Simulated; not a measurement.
# Ir3Hf, PBE: a self-consistent calculation at fixed positions

Program: an electronic-structure code (development build), plane waves with its own PAW datasets. The cell is a crystal's, with a point defect. It was generated, and needn't be a real material.

## Input

Lengths are in Å, energies in eV and positions fractional. Keys for the starting density, mixing and convergence are left out.

```yaml
crystal:
  lattice:
    - [4.083739, -0.004672, 0.000701]
    - [-0.004672, 4.039424, 0.00014]
    - [0.000701, 0.00014, 4.067027]
  atoms:
    - { symbol: Ir, position: [0.01018, 0.49434, 0.468439] }
    - { symbol: Ir, position: [0.500909, 0.005962, 0.503175] }
    - { symbol: Hf, position: [0.549961, 0.471746, 0.004807] }
    - { symbol: Ir, position: [0.021677, 0.017339, 0.044266] }
kpoints:
  mp_grid: { grid: [5, 5, 5], shift: [0.0, 0.0, 0.0] }
magnetization:
  spin_polarized: false
scf:
  occupations: { method: tetrahedron }
  lower_state_search: "off"
hamiltonian:
  pseudopotentials: { kind: paw }
  xc: pbe
basis:
  ecutwfc: 420
```

## Result

- Free energy: -51529.6324 eV per cell, -12882.4081 eV per atom (its zero depends on the PAW datasets)
- Valence electrons: 77
- k-points at the start of the run: 63
- Spin: not polarised

Electrons near each atom are the smooth valence density's integral over a sphere (radii in Å: Ir 1.40, Hf 1.40). The spheres may overlap, only waves up to 11 Å⁻¹ are summed, and the values aren't ionic charges.

| Atom | Electrons |
|---|---|
| Ir 1 | 16.01 |
| Ir 2 | 15.96 |
| Hf 3 | 24.15 |
| Ir 4 | 16.02 |

Long-wave Fourier components of the smooth valence density, as its integral over the cell times exp(-iG·r), in electrons:

| h k l | d, Å | Re | Im |
|---|---|---|---|
| 1 0 0 | 4.084 | -7.08 | 3.93 |
| 0 0 1 | 4.067 | 7.67 | -6.30 |
| 0 1 0 | 4.039 | -7.67 | -5.92 |
| 1 0 1 | 2.882 | -7.09 | 0.35 |
| 1 0 -1 | 2.881 | -6.45 | 8.71 |
| 1 -1 0 | 2.875 | 5.39 | -7.62 |
| 1 1 0 | 2.869 | 6.92 | -3.92 |
| 0 1 1 | 2.866 | -8.12 | -3.31 |
| 0 1 -1 | 2.866 | -7.25 | -3.31 |
| 1 -1 1 | 2.348 | 34.0 | -8.50 |
| 1 -1 -1 | 2.348 | 34.3 | -6.32 |
| 1 1 1 | 2.345 | 34.9 | -5.24 |
| 1 1 -1 | 2.344 | 36.0 | -3.10 |
| 2 0 0 | 2.042 | 27.4 | -9.64 |

This state isn't known to be the ground state.
